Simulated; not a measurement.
# Si4Cu2, PBE: a self-consistent calculation at fixed positions

Program: an electronic-structure code (development build), plane waves with its own PAW datasets. The cell is a known structure type with other elements put in, then strained and with its atoms displaced. It was generated, and needn't be a real material.

## Input

Lengths are in Å, energies in eV and positions fractional. Keys for the starting density, mixing and convergence are left out.

```yaml
crystal:
  lattice:
    - [3.737752, -0.017694, 0.003804]
    - [-1.884199, 3.247881, -0.010587]
    - [0.009318, -0.024564, 9.162431]
  atoms:
    - { symbol: Si, position: [0.949985, 0.988609, 0.392927] }
    - { symbol: Si, position: [0.96023, 0.966321, 0.629741] }
    - { symbol: Si, position: [0.562494, 0.280951, 0.02167] }
    - { symbol: Si, position: [0.308285, 0.645812, 0.988745] }
    - { symbol: Cu, position: [0.661718, 0.323714, 0.311327] }
    - { symbol: Cu, position: [0.36301, 0.702025, 0.727421] }
kpoints:
  mp_grid: { grid: [6, 6, 2], shift: [0.0, 0.5, 0.5] }
magnetization:
  spin_polarized: false
scf:
  occupations: { method: fermi_dirac }
  lower_state_search: "off"
hamiltonian:
  pseudopotentials: { kind: paw }
  xc: pbe
basis:
  ecutwfc: 420
```

## Result

- Free energy: -15789.5344 eV per cell, -2631.5891 eV per atom (its zero depends on the PAW datasets)
- Energy extrapolated to zero smearing: -15789.4873 eV per cell
- Valence electrons: 54
- k-points at the start of the run: 36
- Spin: not polarised

Electrons near each atom are the smooth valence density's integral over a sphere (radii in Å: Si 1.40, Cu 1.40). The spheres may overlap, only waves up to 11 Å⁻¹ are summed, and the values aren't ionic charges.

| Atom | Electrons |
|---|---|
| Si 1 | 3.59 |
| Si 2 | 3.57 |
| Si 3 | 3.80 |
| Si 4 | 3.90 |
| Cu 5 | 18.73 |
| Cu 6 | 18.77 |

Long-wave Fourier components of the smooth valence density, as its integral over the cell times exp(-iG·r), in electrons:

| h k l | d, Å | Re | Im |
|---|---|---|---|
| 0 0 1 | 9.162 | -7.72 | 1.30 |
| 0 0 2 | 4.581 | -23.2 | 6.64 |
| 1 -1 0 | 3.251 | -14.3 | 0.19 |
| 0 1 0 | 3.239 | -9.67 | 1.06 |
| 1 0 0 | 3.224 | -16.9 | 1.40 |
| 1 -1 1 | 3.068 | -22.4 | 2.13 |
| 1 -1 -1 | 3.059 | 25.4 | 2.98 |
| 0 1 -1 | 3.059 | 26.8 | 0.67 |
| 0 0 3 | 3.054 | 22.9 | -7.95 |
| 0 1 1 | 3.049 | -25.8 | 4.37 |
| 1 0 -1 | 3.042 | -21.4 | -2.11 |
| 1 0 1 | 3.041 | 23.8 | -6.33 |
| 1 -1 2 | 2.657 | 22.6 | -5.88 |
| 0 1 -2 | 2.651 | -4.26 | -0.73 |

This state isn't known to be the ground state.
